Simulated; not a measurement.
# Al2Si2Na, r2SCAN: a self-consistent calculation at fixed positions

Program: an electronic-structure code (development build), plane waves with its own PAW datasets. The cell is a crystal's, with a point defect. It was generated, and needn't be a real material.

## Input

Lengths are in Å, energies in eV and positions fractional. Keys for the starting density, mixing and convergence are left out.

```yaml
crystal:
  lattice:
    - [4.119715, -0.056457, -0.010025]
    - [-0.056457, 4.312503, -0.011745]
    - [-0.017889, -0.020959, 7.435035]
  atoms:
    - { symbol: Al, position: [0.771315, 0.249756, 0.002731] }
    - { symbol: Al, position: [0.241368, 0.753434, 0.009325] }
    - { symbol: Si, position: [0.233726, 0.242828, 0.222686] }
    - { symbol: Si, position: [0.741907, 0.737015, 0.778869] }
    - { symbol: Na, position: [0.258916, 0.253396, 0.624384] }
kpoints:
  mp_grid: { grid: [5, 4, 3], shift: [0.0, 0.0, 0.5] }
magnetization:
  spin_polarized: false
scf:
  occupations: { method: cold, width: 0.022 }
  lower_state_search: "off"
hamiltonian:
  pseudopotentials: { kind: paw }
  xc: r2scan
basis:
  ecutwfc: 500
```

## Result

- Free energy: -3846.5503 eV per cell, -769.3101 eV per atom (its zero depends on the PAW datasets)
- Energy extrapolated to zero smearing: -3846.5500 eV per cell
- Valence electrons: 23
- k-points at the start of the run: 31
- Spin: not polarised

Electrons near each atom are the smooth valence density's integral over a sphere (radii in Å: Al 1.40, Si 1.40, Na 1.40). The spheres may overlap, only waves up to 11 Å⁻¹ are summed, and the values aren't ionic charges.

| Atom | Electrons |
|---|---|
| Al 1 | 1.98 |
| Al 2 | 1.96 |
| Si 3 | 3.10 |
| Si 4 | 3.11 |
| Na 5 | 8.21 |

Long-wave Fourier components of the smooth valence density, as its integral over the cell times exp(-iG·r), in electrons:

| h k l | d, Å | Re | Im |
|---|---|---|---|
| 0 0 1 | 7.435 | -0.23 | 5.67 |
| 0 1 0 | 4.311 | -0.22 | -7.44 |
| 1 0 0 | 4.119 | -0.07 | -7.33 |
| 0 1 -1 | 3.739 | -1.43 | 5.41 |
| 0 1 1 | 3.720 | 1.70 | 4.72 |
| 0 0 2 | 3.717 | -1.28 | -7.21 |
| 1 0 -1 | 3.610 | -1.24 | 5.55 |
| 1 0 1 | 3.595 | 2.24 | 4.47 |
| 1 -1 0 | 3.019 | 7.93 | -0.17 |
| 1 1 0 | 2.939 | -7.75 | 0.17 |
| 0 1 -2 | 2.823 | 7.24 | -0.14 |
| 0 1 2 | 2.808 | -7.13 | 0.02 |
| 1 -1 1 | 2.797 | -4.64 | 4.73 |
| 1 -1 -1 | 2.797 | -5.12 | -4.36 |

This state isn't known to be the ground state.
